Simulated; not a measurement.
# F6Rb2Th, HSE06: a self-consistent calculation at fixed positions

Program: an electronic-structure code (development build), plane waves with its own PAW datasets. The cell matches entry 2310863 of the Crystallography Open Database, at 0.987 times its volume per atom.

## Input

Lengths are in Å, energies in eV and positions fractional. Keys for the starting density, mixing and convergence are left out.

```yaml
crystal:
  lattice:
    - [3.409791, 5.905927, 0.0]
    - [-3.409791, 5.905927, 0.0]
    - [0.0, 0.0, 3.812992]
  atoms:
    - { symbol: F, position: [0.22, 0.78, 0.5] }
    - { symbol: F, position: [0.78, 0.0, 0.5] }
    - { symbol: F, position: [0.0, 0.22, 0.5] }
    - { symbol: Rb, position: [0.3333, 0.3334, 0.5] }
    - { symbol: Rb, position: [0.6667, 0.6666, 0.5] }
    - { symbol: F, position: [0.64, 0.36, 0.0] }
    - { symbol: F, position: [0.36, 0.0, 0.0] }
    - { symbol: F, position: [0.0, 0.64, 0.0] }
    - { symbol: Th, position: [0.0, 0.0, 0.0] }
kpoints:
  mp_grid: { grid: [2, 2, 3], shift: [0, 0, 0] }
magnetization:
  spin_polarized: false
scf:
  occupations: { method: fermi_dirac }
hamiltonian:
  pseudopotentials: { kind: paw }
  xc: hse06
basis:
  ecutwfc: 420
```

## Result

The hybrid ran on the mesh above. Its free energy and density were then corrected to a 3×3×5 mesh, by adding the change that a PBE run showed between the two meshes.

- Free energy: -24640.2078 eV per cell, -2737.8009 eV per atom (its zero depends on the PAW datasets)
- Valence electrons: 72
- k-points at the start of the run: 6
- Spin: not polarised

Electrons near each atom are the smooth valence density's integral over a sphere (radii in Å: F 0.96, Rb 1.40, Th 1.40). The spheres may overlap, only waves up to 11 Å⁻¹ are summed, and the values aren't ionic charges.

| Atom | Electrons |
|---|---|
| F 1 | 6.77 |
| F 2 | 6.77 |
| F 3 | 6.77 |
| Rb 4 | 7.49 |
| Rb 5 | 7.49 |
| F 6 | 6.73 |
| F 7 | 6.73 |
| F 8 | 6.73 |
| Th 9 | 8.30 |

Long-wave Fourier components of the smooth valence density, as its integral over the cell times exp(-iG·r), in electrons:

| h k l | d, Å | Re | Im |
|---|---|---|---|
| 0 1 0 | 5.906 | 8.54 | 0.00 |
| 1 0 0 | 5.906 | 8.55 | 0.00 |
| 1 1 0 | 5.906 | 8.55 | 0.00 |
| 0 0 1 | 3.813 | -5.28 | 0.00 |
| 1 2 0 | 3.410 | 2.58 | -5.67 |
| 1 -1 0 | 3.410 | 2.58 | -5.67 |
| 2 1 0 | 3.410 | 2.58 | 5.67 |
| 0 1 1 | 3.203 | -0.65 | 0.00 |
| 0 1 -1 | 3.203 | -0.65 | 0.00 |
| 1 0 1 | 3.203 | -0.66 | 0.00 |
| 1 0 -1 | 3.203 | -0.66 | 0.00 |
| 1 1 1 | 3.203 | -0.66 | 0.00 |
| 1 1 -1 | 3.203 | -0.66 | 0.00 |
| 0 2 0 | 2.953 | -1.67 | 0.00 |

This state isn't known to be the ground state.
